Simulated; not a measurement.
# Ge4Ru4Yb2, PBE: a self-consistent calculation at fixed positions

Program: an electronic-structure code (development build), plane waves with its own PAW datasets. The cell is strained, with displaced atoms. It was generated, and needn't be a real material.

## Input

Lengths are in Å, energies in eV and positions fractional. Keys for the starting density, mixing and convergence are left out.

```yaml
crystal:
  lattice:
    - [-2.174685, 6.315541, 4.721404]
    - [4.044664, -0.071946, -0.038258]
    - [2.030793, 2.083367, -4.755179]
  atoms:
    - { symbol: Ge, position: [0.193701, 0.420784, 0.407551] }
    - { symbol: Ge, position: [0.72174, 0.396608, 0.947952] }
    - { symbol: Ge, position: [0.314904, 0.58429, 0.108407] }
    - { symbol: Ge, position: [0.841715, 0.679975, 0.565393] }
    - { symbol: Ru, position: [0.365832, 0.252568, 0.867223] }
    - { symbol: Ru, position: [0.837841, 0.25161, 0.39761] }
    - { symbol: Ru, position: [0.118686, 0.762629, 0.628889] }
    - { symbol: Ru, position: [0.633541, 0.744021, 0.140433] }
    - { symbol: Yb, position: [0.998698, 0.973077, 0.006658] }
    - { symbol: Yb, position: [0.499999, 0.027531, 0.491024] }
kpoints:
  mp_grid: { grid: [3, 5, 4], shift: [0.0, 0.0, 0.0] }
magnetization:
  spin_polarized: false
scf:
  occupations: { method: fermi_dirac }
  lower_state_search: "off"
hamiltonian:
  pseudopotentials: { kind: paw }
  xc: pbe
basis:
  ecutwfc: 420
```

## Result

- Free energy: -68285.0773 eV per cell, -6828.5077 eV per atom (its zero depends on the PAW datasets)
- Energy extrapolated to zero smearing: -68284.8847 eV per cell
- Valence electrons: 168
- k-points at the start of the run: 31
- Spin: not polarised

Electrons near each atom are the smooth valence density's integral over a sphere (radii in Å: Ge 1.40, Ru 1.40, Yb 1.40). The spheres may overlap, only waves up to 11 Å⁻¹ are summed, and the values aren't ionic charges.

| Atom | Electrons |
|---|---|
| Ge 1 | 13.80 |
| Ge 2 | 13.58 |
| Ge 3 | 13.87 |
| Ge 4 | 14.43 |
| Ru 5 | 15.29 |
| Ru 6 | 15.78 |
| Ru 7 | 15.56 |
| Ru 8 | 15.46 |
| Yb 9 | 22.17 |
| Yb 10 | 22.14 |

Long-wave Fourier components of the smooth valence density, as its integral over the cell times exp(-iG·r), in electrons:

| h k l | d, Å | Re | Im |
|---|---|---|---|
| 1 0 0 | 7.648 | 3.06 | 2.27 |
| 0 0 1 | 5.061 | -2.77 | -6.30 |
| 1 0 -1 | 4.727 | -5.11 | -6.26 |
| 1 0 1 | 3.849 | 8.15 | 5.41 |
| 2 0 0 | 3.824 | -0.23 | 6.13 |
| 1 -1 -1 | 3.743 | 7.91 | -1.32 |
| 0 1 0 | 3.691 | 4.39 | 3.44 |
| 1 -1 0 | 3.615 | 1.62 | -6.67 |
| 0 1 1 | 3.543 | -3.17 | 6.03 |
| 2 0 -1 | 3.437 | 1.67 | -6.06 |
| 2 -1 -1 | 3.205 | -0.68 | 0.49 |
| 1 1 0 | 3.094 | -0.71 | 14.2 |
| 2 -1 0 | 2.964 | 32.7 | -9.27 |
| 1 1 1 | 2.862 | 30.1 | -10.2 |

This state isn't known to be the ground state.
